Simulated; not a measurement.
# PbCsBr3, a composed functional: a self-consistent calculation at fixed positions

Program: an electronic-structure code (development build), plane waves with its own PAW datasets. The cell is strained, with displaced atoms. It was generated, and needn't be a real material.

## Input

Lengths are in Å, energies in eV and positions fractional. Keys for the starting density, mixing and convergence are left out.

```yaml
crystal:
  lattice:
    - [5.710585, -0.074101, -0.04839]
    - [-0.074101, 5.53493, -0.08429]
    - [-0.04839, -0.08429, 5.574156]
  atoms:
    - { symbol: Pb, position: [0.505908, 0.488657, 0.498221] }
    - { symbol: Cs, position: [0.004246, 0.003347, 0.97305] }
    - { symbol: Br, position: [0.985619, 0.503187, 0.508336] }
    - { symbol: Br, position: [0.508417, 0.980664, 0.505139] }
    - { symbol: Br, position: [0.516975, 0.499529, 0.988628] }
kpoints:
  mp_grid: { grid: [2, 2, 2], shift: [0, 0, 0] }
magnetization:
  spin_polarized: false
scf:
  occupations: { method: fermi_dirac }
hamiltonian:
  pseudopotentials: { kind: paw }
  xc: { exchange: pbe, correlation: pbe, exx: { coeff: 0.398 } }
basis:
  ecutwfc: 420
```

## Result

The hybrid ran on the mesh above. Its free energy and density were then corrected to a 3×3×3 mesh, by adding the change that a PBE run showed between the two meshes.

- Free energy: -25948.9956 eV per cell, -5189.7991 eV per atom (its zero depends on the PAW datasets)
- Valence electrons: 44
- k-points at the start of the run: 8
- Spin: not polarised

Electrons near each atom are the smooth valence density's integral over a sphere (radii in Å: Pb 1.40, Cs 1.40, Br 1.40). The spheres may overlap, only waves up to 11 Å⁻¹ are summed, and the values aren't ionic charges.

| Atom | Electrons |
|---|---|
| Pb 1 | 11.98 |
| Cs 2 | 6.68 |
| Br 3 | 6.16 |
| Br 4 | 6.18 |
| Br 5 | 6.19 |

Long-wave Fourier components of the smooth valence density, as its integral over the cell times exp(-iG·r), in electrons:

| h k l | d, Å | Re | Im |
|---|---|---|---|
| 1 0 0 | 5.708 | -10.5 | 1.64 |
| 0 0 1 | 5.572 | -10.6 | 1.79 |
| 0 1 0 | 5.532 | -10.5 | -0.17 |
| 1 -1 0 | 4.027 | 9.78 | -1.25 |
| 1 0 -1 | 4.023 | 9.76 | -1.30 |
| 0 1 -1 | 3.987 | 9.64 | -0.54 |
| 1 0 1 | 3.952 | 9.57 | 0.06 |
| 1 1 0 | 3.920 | 9.57 | -0.91 |
| 0 1 1 | 3.867 | 9.42 | 0.45 |
| 1 -1 1 | 3.279 | 5.41 | 0.73 |
| 1 1 -1 | 3.259 | 5.23 | -0.79 |
| 1 -1 -1 | 3.248 | 5.23 | -0.17 |
| 1 1 1 | 3.156 | 4.89 | 0.09 |
| 2 0 0 | 2.854 | 17.5 | -0.97 |

This state isn't known to be the ground state.
